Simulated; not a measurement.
# Mo2Co2F8P, r2SCAN: a self-consistent calculation at fixed positions

Program: an electronic-structure code (development build), plane waves with its own PAW datasets. The cell is a crystal's, with a point defect. It was generated, and needn't be a real material.

## Input

Lengths are in Å, energies in eV and positions fractional. Keys for the starting density, mixing and convergence are left out.

```yaml
crystal:
  lattice:
    - [5.146396, -0.01491, -0.012446]
    - [-0.018195, 6.280884, -0.018843]
    - [-0.062497, -0.016147, 5.429645]
  atoms:
    - { symbol: Mo, position: [0.018937, 0.172036, 0.235692] }
    - { symbol: Mo, position: [0.006973, 0.817071, 0.740243] }
    - { symbol: Co, position: [0.507519, 0.676556, 0.248123] }
    - { symbol: Co, position: [0.488571, 0.323954, 0.749427] }
    - { symbol: F, position: [0.216647, 0.888014, 0.071714] }
    - { symbol: F, position: [0.767297, 0.896544, 0.435954] }
    - { symbol: F, position: [0.78121, 0.096164, 0.942181] }
    - { symbol: F, position: [0.21731, 0.10123, 0.55065] }
    - { symbol: F, position: [0.250434, 0.37398, 0.097907] }
    - { symbol: F, position: [0.755588, 0.375612, 0.391515] }
    - { symbol: F, position: [0.718075, 0.613437, 0.893046] }
    - { symbol: F, position: [0.264671, 0.623965, 0.607964] }
    - { symbol: P, position: [0.51036, 0.944887, 0.72501] }
kpoints:
  mp_grid: { grid: [4, 3, 4], shift: [0.5, 0.5, 0.5] }
magnetization:
  spin_polarized: false
scf:
  occupations: { method: fermi_dirac, width: 0.0204 }
  lower_state_search: "off"
hamiltonian:
  pseudopotentials: { kind: paw }
  xc: r2scan
basis:
  ecutwfc: 500
```

## Result

- Free energy: -27422.2188 eV per cell, -2109.4014 eV per atom (its zero depends on the PAW datasets)
- Energy extrapolated to zero smearing: -27422.2012 eV per cell
- Valence electrons: 123
- k-points at the start of the run: 24
- Spin: not polarised

Electrons near each atom are the smooth valence density's integral over a sphere (radii in Å: Mo 1.40, Co 1.39, F 0.96, P 1.39). The spheres may overlap, only waves up to 11 Å⁻¹ are summed, and the values aren't ionic charges.

| Atom | Electrons |
|---|---|
| Mo 1 | 12.78 |
| Mo 2 | 12.69 |
| Co 3 | 15.94 |
| Co 4 | 16.10 |
| F 5 | 6.74 |
| F 6 | 6.75 |
| F 7 | 6.76 |
| F 8 | 6.77 |
| F 9 | 6.74 |
| F 10 | 6.69 |
| F 11 | 6.71 |
| F 12 | 6.75 |
| P 13 | 4.55 |

Long-wave Fourier components of the smooth valence density, as its integral over the cell times exp(-iG·r), in electrons:

| h k l | d, Å | Re | Im |
|---|---|---|---|
| 0 1 0 | 6.281 | 2.05 | 1.90 |
| 0 0 1 | 5.429 | -0.05 | 2.90 |
| 1 0 0 | 5.146 | -8.64 | -1.86 |
| 0 1 -1 | 4.120 | -2.86 | -2.34 |
| 0 1 1 | 4.095 | 1.25 | -0.25 |
| 1 -1 0 | 3.992 | 24.8 | 1.70 |
| 1 1 0 | 3.969 | 21.2 | -2.39 |
| 1 0 -1 | 3.761 | -0.44 | 3.47 |
| 1 0 1 | 3.709 | 1.01 | -3.71 |
| 1 -1 -1 | 3.227 | -32.7 | 3.46 |
| 1 1 -1 | 3.227 | 38.5 | 0.18 |
| 1 -1 1 | 3.205 | 35.5 | -0.79 |
| 1 1 1 | 3.182 | -35.9 | -1.19 |
| 0 2 0 | 3.140 | -17.1 | 0.92 |

This state isn't known to be the ground state.
